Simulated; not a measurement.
# Lu2Br2O2, PBE: a self-consistent calculation at fixed positions

Program: an electronic-structure code (development build), plane waves with its own PAW datasets. The cell is strained, with displaced atoms. It was generated, and needn't be a real material.

## Input

Lengths are in Å, energies in eV and positions fractional. Keys for the starting density, mixing and convergence are left out.

```yaml
crystal:
  lattice:
    - [3.747878, 0.046462, 0.134268]
    - [0.046462, 3.705726, 0.017288]
    - [0.297952, 0.038364, 7.975848]
  atoms:
    - { symbol: Lu, position: [0.762559, 0.736475, 0.360958] }
    - { symbol: Lu, position: [0.259246, 0.259866, 0.630927] }
    - { symbol: Br, position: [0.25282, 0.225578, 0.174962] }
    - { symbol: Br, position: [0.750398, 0.774333, 0.845388] }
    - { symbol: O, position: [0.722465, 0.266107, 0.511816] }
    - { symbol: O, position: [0.270421, 0.755893, 0.484854] }
kpoints:
  mp_grid: { grid: [5, 5, 3], shift: [0.5, 0.5, 0.0] }
magnetization:
  spin_polarized: false
scf:
  occupations: { method: fermi_dirac }
  lower_state_search: "off"
hamiltonian:
  pseudopotentials: { kind: paw }
  xc: pbe
basis:
  ecutwfc: 420
```

## Result

- Free energy: -36177.1168 eV per cell, -6029.5195 eV per atom (its zero depends on the PAW datasets)
- Energy extrapolated to zero smearing: -36177.1168 eV per cell
- Valence electrons: 76
- k-points at the start of the run: 38
- Spin: not polarised

Electrons near each atom are the smooth valence density's integral over a sphere (radii in Å: Lu 1.40, Br 1.40, O 0.95). The spheres may overlap, only waves up to 11 Å⁻¹ are summed, and the values aren't ionic charges.

| Atom | Electrons |
|---|---|
| Lu 1 | 23.21 |
| Lu 2 | 23.31 |
| Br 3 | 6.16 |
| Br 4 | 6.12 |
| O 5 | 5.88 |
| O 6 | 5.85 |

Long-wave Fourier components of the smooth valence density, as its integral over the cell times exp(-iG·r), in electrons:

| h k l | d, Å | Re | Im |
|---|---|---|---|
| 0 0 1 | 7.960 | -36.1 | -1.29 |
| 0 0 2 | 3.980 | 1.38 | 0.52 |
| 1 0 0 | 3.739 | -1.15 | -0.07 |
| 0 1 0 | 3.705 | -1.91 | -0.01 |
| 1 0 1 | 3.484 | 21.8 | -0.69 |
| 0 1 1 | 3.369 | 24.8 | 1.35 |
| 0 1 -1 | 3.348 | -19.5 | 0.81 |
| 1 0 -1 | 3.293 | -19.1 | 2.91 |
| 1 0 2 | 2.830 | -37.4 | 1.19 |
| 0 1 2 | 2.723 | -38.0 | -1.34 |
| 0 1 -2 | 2.701 | 37.0 | -0.92 |
| 1 1 0 | 2.665 | -27.9 | 1.46 |
| 0 0 3 | 2.653 | 14.1 | 2.62 |
| 1 0 -2 | 2.631 | 32.3 | -3.30 |

This state isn't known to be the ground state.
